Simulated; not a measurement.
# F6Rb2KCr, r2SCAN: a self-consistent calculation at fixed positions

Program: an electronic-structure code (development build), plane waves with its own PAW datasets. The cell is disordered. It was generated, and needn't be a real material.

## Input

Lengths are in Å, energies in eV and positions fractional. Keys for the starting density, mixing and convergence are left out.

```yaml
crystal:
  lattice:
    - [5.626768, -1.480424, 1.095054]
    - [-0.73035, 5.356679, 0.612167]
    - [1.34437, 0.800263, 6.70218]
  atoms:
    - { symbol: F, position: [0.865741, 0.484269, 0.321837] }
    - { symbol: F, position: [0.902415, 0.781125, 0.160935] }
    - { symbol: F, position: [0.079065, 0.7137, 0.539158] }
    - { symbol: F, position: [0.021008, 0.325204, 0.072564] }
    - { symbol: F, position: [0.309459, 0.921536, 0.118613] }
    - { symbol: F, position: [0.615106, 0.936254, 0.157186] }
    - { symbol: Rb, position: [0.202884, 0.146017, 0.745733] }
    - { symbol: Rb, position: [0.728779, 0.938079, 0.502659] }
    - { symbol: K, position: [0.691265, 0.427643, 0.945081] }
    - { symbol: Cr, position: [0.266818, 0.517395, 0.29298] }
kpoints:
  mp_grid: { grid: [4, 4, 3], shift: [0.0, 0.0, 0.0] }
magnetization:
  spin_polarized: false
scf:
  occupations: { method: tetrahedron }
  lower_state_search: "off"
hamiltonian:
  pseudopotentials: { kind: paw }
  xc: r2scan
basis:
  ecutwfc: 500
```

## Result

- Free energy: -16333.9993 eV per cell, -1633.3999 eV per atom (its zero depends on the PAW datasets)
- Valence electrons: 83
- k-points at the start of the run: 26
- Spin: not polarised

Electrons near each atom are the smooth valence density's integral over a sphere (radii in Å: F 0.96, Rb 1.40, K 1.40, Cr 1.40). The spheres may overlap, only waves up to 11 Å⁻¹ are summed, and the values aren't ionic charges.

| Atom | Electrons |
|---|---|
| F 1 | 6.67 |
| F 2 | 6.63 |
| F 3 | 6.68 |
| F 4 | 6.68 |
| F 5 | 6.67 |
| F 6 | 6.66 |
| Rb 7 | 7.47 |
| Rb 8 | 7.49 |
| K 9 | 7.87 |
| Cr 10 | 12.69 |

Long-wave Fourier components of the smooth valence density, as its integral over the cell times exp(-iG·r), in electrons:

| h k l | d, Å | Re | Im |
|---|---|---|---|
| 0 0 1 | 6.048 | 5.33 | -25.4 |
| 1 0 1 | 5.104 | -4.29 | 0.98 |
| 1 0 0 | 4.965 | 12.1 | -2.05 |
| 0 1 0 | 4.750 | -5.74 | 7.55 |
| 1 -1 0 | 4.646 | -7.68 | 2.63 |
| 0 1 1 | 4.631 | 13.1 | -0.10 |
| 1 -1 1 | 3.802 | 12.0 | 6.27 |
| 1 -1 -1 | 3.577 | -12.3 | -13.9 |
| 1 0 2 | 3.317 | 0.08 | 8.48 |
| 1 1 1 | 3.224 | 7.16 | -10.5 |
| 0 1 -1 | 3.216 | -7.20 | -15.3 |
| 1 0 -1 | 3.204 | -3.61 | 4.71 |
| 0 1 2 | 3.106 | 13.8 | -19.0 |
| 0 0 2 | 3.024 | -2.92 | -10.7 |

This state isn't known to be the ground state.
